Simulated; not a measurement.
# Fe6Sn2, PBE with spin-orbit coupling: a self-consistent calculation at fixed positions

Program: an electronic-structure code (development build), plane waves with its own PAW datasets. The cell is a known structure type with other elements put in, at an estimated volume. It was generated, and needn't be a real material.

## Input

Lengths are in Å, energies in eV and positions fractional. Keys for the starting density, mixing and convergence are left out.

```yaml
crystal:
  lattice:
    - [3.408817, 1.968082, 3.237806]
    - [-3.408817, 1.968082, 3.237806]
    - [0.0, -3.936164, 3.237806]
  atoms:
    - { symbol: Fe, position: [0.7967, 0.255, 0.7967] }
    - { symbol: Fe, position: [0.7967, 0.7967, 0.255] }
    - { symbol: Fe, position: [0.255, 0.7967, 0.7967] }
    - { symbol: Fe, position: [0.2033, 0.745, 0.2033] }
    - { symbol: Fe, position: [0.745, 0.2033, 0.2033] }
    - { symbol: Fe, position: [0.2033, 0.2033, 0.745] }
    - { symbol: Sn, position: [0.2576, 0.2576, 0.2576] }
    - { symbol: Sn, position: [0.7424, 0.7424, 0.7424] }
kpoints:
  mp_grid: { grid: [4, 4, 4], shift: [0.0, 0.0, 0.0] }
magnetization:
  noncollinear: true
  spin_orbit: true
scf:
  occupations: { method: fermi_dirac }
hamiltonian:
  pseudopotentials: { kind: paw_fr }
  xc: pbe
basis:
  ecutwfc: 420
```

## Result

- Free energy: -38928.1025 eV per cell, -4866.0128 eV per atom (its zero depends on the PAW datasets)
- Energy extrapolated to zero smearing: -38927.8832 eV per cell
- Valence electrons: 124
- k-points at the start of the run: 13
- Spin: spinor wavefunctions, with every site's spin moment under 0.01 μB

Electrons near each atom are the smooth valence density's integral over a sphere (radii in Å: Fe 1.40, Sn 1.40). The spheres may overlap, only waves up to 11 Å⁻¹ are summed, and the values aren't ionic charges.

| Atom | Electrons |
|---|---|
| Fe 1 | 16.21 |
| Fe 2 | 16.21 |
| Fe 3 | 16.21 |
| Fe 4 | 16.21 |
| Fe 5 | 16.21 |
| Fe 6 | 16.21 |
| Sn 7 | 12.50 |
| Sn 8 | 12.50 |

Long-wave Fourier components of the smooth valence density, as the integral over the cell of the density times exp(-iG·r), in electrons:

| h k l | d, Å | Re | Im |
|---|---|---|---|
| 0 0 1 | 5.045 | 14.3 | 0.00 |
| 0 1 0 | 5.045 | 14.3 | 0.00 |
| 1 0 0 | 5.045 | 14.3 | 0.00 |
| 1 0 1 | 3.751 | 7.93 | 0.00 |
| 0 1 1 | 3.751 | 7.93 | 0.00 |
| 1 1 0 | 3.751 | 7.93 | 0.00 |
| 1 -1 0 | 3.409 | -4.67 | 0.00 |
| 0 1 -1 | 3.409 | -4.67 | 0.00 |
| 1 0 -1 | 3.409 | -4.67 | 0.00 |
| 1 1 1 | 3.238 | 44.4 | 0.00 |
| 1 -1 1 | 2.825 | -14.0 | 0.00 |
| 1 -1 -1 | 2.825 | -14.0 | 0.00 |
| 1 1 -1 | 2.825 | -14.0 | 0.00 |
| 0 0 2 | 2.523 | -67.9 | 0.00 |

A later search on this cell and these settings reached a state 46 meV per atom lower, so the state above isn't the ground state.
